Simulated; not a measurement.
# Pb2F2Cl2, PBE0: a self-consistent calculation at fixed positions

Program: an electronic-structure code (development build), plane waves with its own PAW datasets. The cell is strained, with displaced atoms. It was generated, and needn't be a real material.

## Input

Lengths are in Å, energies in eV and positions fractional. Keys for the starting density, mixing and convergence are left out.

```yaml
crystal:
  lattice:
    - [4.098182, -0.005901, 0.003755]
    - [-0.005901, 4.107392, -0.004467]
    - [0.006619, -0.007874, 7.18197]
  atoms:
    - { symbol: Pb, position: [0.031958, 0.47419, 0.182024] }
    - { symbol: Pb, position: [0.505565, 0.965435, 0.767011] }
    - { symbol: F, position: [0.924308, 0.546034, 0.648125] }
    - { symbol: F, position: [0.473057, 0.036375, 0.351307] }
    - { symbol: Cl, position: [0.051961, 0.031981, 0.019199] }
    - { symbol: Cl, position: [0.51911, 0.505805, 0.969133] }
kpoints:
  mp_grid: { grid: [3, 3, 2], shift: [0, 0, 0] }
magnetization:
  spin_polarized: false
scf:
  occupations: { method: fermi_dirac }
hamiltonian:
  pseudopotentials: { kind: paw }
  xc: pbe0
basis:
  ecutwfc: 420
```

## Result

The hybrid ran on the mesh above. Its free energy and density were then corrected to a 5×5×3 mesh, by adding the change that a PBE run showed between the two meshes.

- Free energy: -27589.5586 eV per cell, -4598.2598 eV per atom (its zero depends on the PAW datasets)
- Valence electrons: 56
- k-points at the start of the run: 10
- Spin: not polarised

Electrons near each atom are the smooth valence density's integral over a sphere (radii in Å: Pb 1.40, F 0.96, Cl 1.28). The spheres may overlap, only waves up to 11 Å⁻¹ are summed, and the values aren't ionic charges.

| Atom | Electrons |
|---|---|
| Pb 1 | 12.21 |
| Pb 2 | 11.91 |
| F 3 | 6.66 |
| F 4 | 6.66 |
| Cl 5 | 6.67 |
| Cl 6 | 6.56 |

Long-wave Fourier components of the smooth valence density, as its integral over the cell times exp(-iG·r), in electrons:

| h k l | d, Å | Re | Im |
|---|---|---|---|
| 0 0 1 | 7.182 | 10.2 | 1.36 |
| 0 1 0 | 4.107 | -0.11 | 0.11 |
| 1 0 0 | 4.098 | -0.99 | -0.71 |
| 0 0 2 | 3.591 | -9.46 | -4.03 |
| 0 1 -1 | 3.569 | 2.94 | -6.78 |
| 1 0 1 | 3.562 | -2.39 | -11.2 |
| 0 1 1 | 3.562 | -8.33 | 4.18 |
| 1 0 -1 | 3.557 | 7.93 | 5.94 |
| 1 -1 0 | 2.905 | -16.1 | -2.35 |
| 1 1 0 | 2.897 | -18.9 | -3.91 |
| 0 1 -2 | 2.706 | -3.24 | -15.5 |
| 1 0 2 | 2.703 | 4.12 | -18.0 |
| 0 1 2 | 2.700 | -0.74 | 12.9 |
| 1 0 -2 | 2.698 | 0.66 | 17.2 |

This state isn't known to be the ground state.
